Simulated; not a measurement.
# SrGe2Au2, a composed functional: a self-consistent calculation at fixed positions

Program: an electronic-structure code (development build), plane waves with its own PAW datasets. The cell is strained, with displaced atoms. It was generated, and needn't be a real material.

## Input

Lengths are in Å, energies in eV and positions fractional. Keys for the starting density, mixing and convergence are left out.

```yaml
crystal:
  lattice:
    - [-0.008157, 4.448652, 0.018055]
    - [4.484646, -0.008157, 0.062257]
    - [2.166808, 2.19953, -5.160298]
  atoms:
    - { symbol: Sr, position: [0.98626, 0.975717, 0.015925] }
    - { symbol: Ge, position: [0.375232, 0.403449, 0.257716] }
    - { symbol: Ge, position: [0.621856, 0.605312, 0.792392] }
    - { symbol: Au, position: [0.723426, 0.219357, 0.503921] }
    - { symbol: Au, position: [0.273702, 0.750517, 0.490564] }
kpoints:
  mp_grid: { grid: [5, 4, 4], shift: [0.0, 0.0, 0.0] }
magnetization:
  spin_polarized: false
scf:
  occupations: { method: fermi_dirac }
  lower_state_search: "off"
hamiltonian:
  pseudopotentials: { kind: paw }
  xc:
    exchange: { pbe: { weight: 1.0, kappa: 0.472, mu: 0.1187 } }
    correlation: pbe
basis:
  ecutwfc: 420
```

## Result

- Free energy: -37921.5332 eV per cell, -7584.3066 eV per atom (its zero depends on the PAW datasets)
- Energy extrapolated to zero smearing: -37921.4982 eV per cell
- Valence electrons: 76
- k-points at the start of the run: 42
- Spin: not polarised

Electrons near each atom are the smooth valence density's integral over a sphere (radii in Å: Sr 1.40, Ge 1.40, Au 1.40). The spheres may overlap, only waves up to 11 Å⁻¹ are summed, and the values aren't ionic charges.

| Atom | Electrons |
|---|---|
| Sr 1 | 8.04 |
| Ge 2 | 13.24 |
| Ge 3 | 12.99 |
| Au 4 | 17.94 |
| Au 5 | 17.94 |

Long-wave Fourier components of the smooth valence density, as its integral over the cell times exp(-iG·r), in electrons:

| h k l | d, Å | Re | Im |
|---|---|---|---|
| 0 0 1 | 5.199 | -22.0 | -1.71 |
| 0 1 0 | 4.159 | -9.05 | 1.74 |
| 1 0 0 | 4.102 | -14.3 | 0.37 |
| 1 0 1 | 4.078 | -7.54 | 2.55 |
| 0 1 1 | 4.076 | -10.2 | 2.92 |
| 1 -1 0 | 3.164 | 0.19 | 2.50 |
| 1 1 1 | 3.152 | 0.64 | -5.70 |
| 0 1 -1 | 2.780 | 10.1 | 2.01 |
| 1 0 -1 | 2.745 | 19.4 | 2.58 |
| 1 1 0 | 2.726 | 27.4 | 3.06 |
| 1 0 2 | 2.723 | 11.9 | -3.51 |
| 1 -1 1 | 2.719 | 29.7 | -2.67 |
| 0 1 2 | 2.706 | 15.5 | -4.14 |
| 1 -1 -1 | 2.686 | 24.2 | -2.14 |

This state isn't known to be the ground state.
